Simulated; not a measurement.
# Mn2Ti2O6, r2SCAN: a self-consistent calculation at fixed positions

Program: an electronic-structure code (development build), plane waves with its own PAW datasets. The cell is a known structure type with other elements put in, at an estimated volume. It was generated, and needn't be a real material.

## Input

Lengths are in Å, energies in eV and positions fractional. Keys for the starting density, mixing and convergence are left out.

```yaml
crystal:
  lattice:
    - [5.212613, 0.0, 0.0]
    - [-2.606306, 1.504754, 4.811942]
    - [2.606306, -4.514261, 0.0]
  atoms:
    - { symbol: Mn, position: [0.35543, 0.06629, 0.35543], spin: 4.5 }
    - { symbol: Mn, position: [0.64457, 0.93371, 0.64457], spin: -4.5 }
    - { symbol: Ti, position: [0.14643, 0.43929, 0.14643], spin: -1.0 }
    - { symbol: Ti, position: [0.85357, 0.56071, 0.85357], spin: 1.0 }
    - { symbol: O, position: [0.56215, 0.73494, 0.22147] }
    - { symbol: O, position: [0.22147, 0.73494, 0.95132] }
    - { symbol: O, position: [0.95132, 0.73494, 0.56215] }
    - { symbol: O, position: [0.43785, 0.26506, 0.77853] }
    - { symbol: O, position: [0.77853, 0.26506, 0.04868] }
    - { symbol: O, position: [0.04868, 0.26506, 0.43785] }
kpoints:
  mp_grid: { grid: [4, 4, 4], shift: [0.0, 0.0, 0.0] }
magnetization:
  spin_polarized: true
scf:
  occupations: { method: fermi_dirac }
hamiltonian:
  pseudopotentials: { kind: paw }
  xc: r2scan
basis:
  ecutwfc: 500
```

## Result

- Free energy: -16240.7089 eV per cell, -1624.0709 eV per atom (its zero depends on the PAW datasets)
- Energy extrapolated to zero smearing: -16240.7087 eV per cell
- Valence electrons: 90
- k-points at the start of the run: 36 (the crystal's symmetry wasn't imposed)
- Spin: collinear
- Total spin moment of the cell: about 0.0 μB

Electrons near each atom are the smooth valence density's integral over a sphere (radii in Å: Mn 1.40, Ti 1.40, O 0.95). The spheres may overlap, only waves up to 11 Å⁻¹ are summed, and the values aren't ionic charges. The spin moments are the program's own, from other spheres that don't overlap.

| Atom | Electrons | Spin moment, μB |
|---|---|---|
| Mn 1 | 14.11 | 4.11 |
| Mn 2 | 14.11 | -4.11 |
| Ti 3 | 11.62 | -0.02 |
| Ti 4 | 11.62 | 0.02 |
| O 5 | 5.75 | 0.00 |
| O 6 | 5.75 | 0.00 |
| O 7 | 5.75 | 0.00 |
| O 8 | 5.75 | 0.00 |
| O 9 | 5.75 | 0.00 |
| O 10 | 5.75 | 0.00 |

Long-wave Fourier components of the smooth valence density, as its integral over the cell times exp(-iG·r), in electrons:

| h k l | d, Å | Re | Im |
|---|---|---|---|
| 0 1 0 | 4.812 | 2.51 | 0.00 |
| 0 0 1 | 4.309 | -1.92 | 0.00 |
| 1 0 0 | 4.309 | -1.92 | 0.00 |
| 1 -1 1 | 4.309 | -1.92 | 0.00 |
| 0 1 -1 | 3.827 | -13.3 | 0.00 |
| 1 -1 0 | 3.827 | -13.3 | 0.00 |
| 1 0 1 | 3.827 | -13.3 | 0.00 |
| 0 1 1 | 2.819 | -26.7 | 0.00 |
| 1 1 0 | 2.819 | -26.7 | 0.00 |
| 1 -2 1 | 2.819 | -26.7 | 0.00 |
| 1 0 -1 | 2.606 | 19.9 | 0.00 |
| 1 -1 2 | 2.606 | 19.9 | 0.00 |
| 2 -1 1 | 2.606 | 19.9 | 0.00 |
| 0 2 -1 | 2.432 | 0.57 | 0.00 |

This state isn't known to be the ground state.
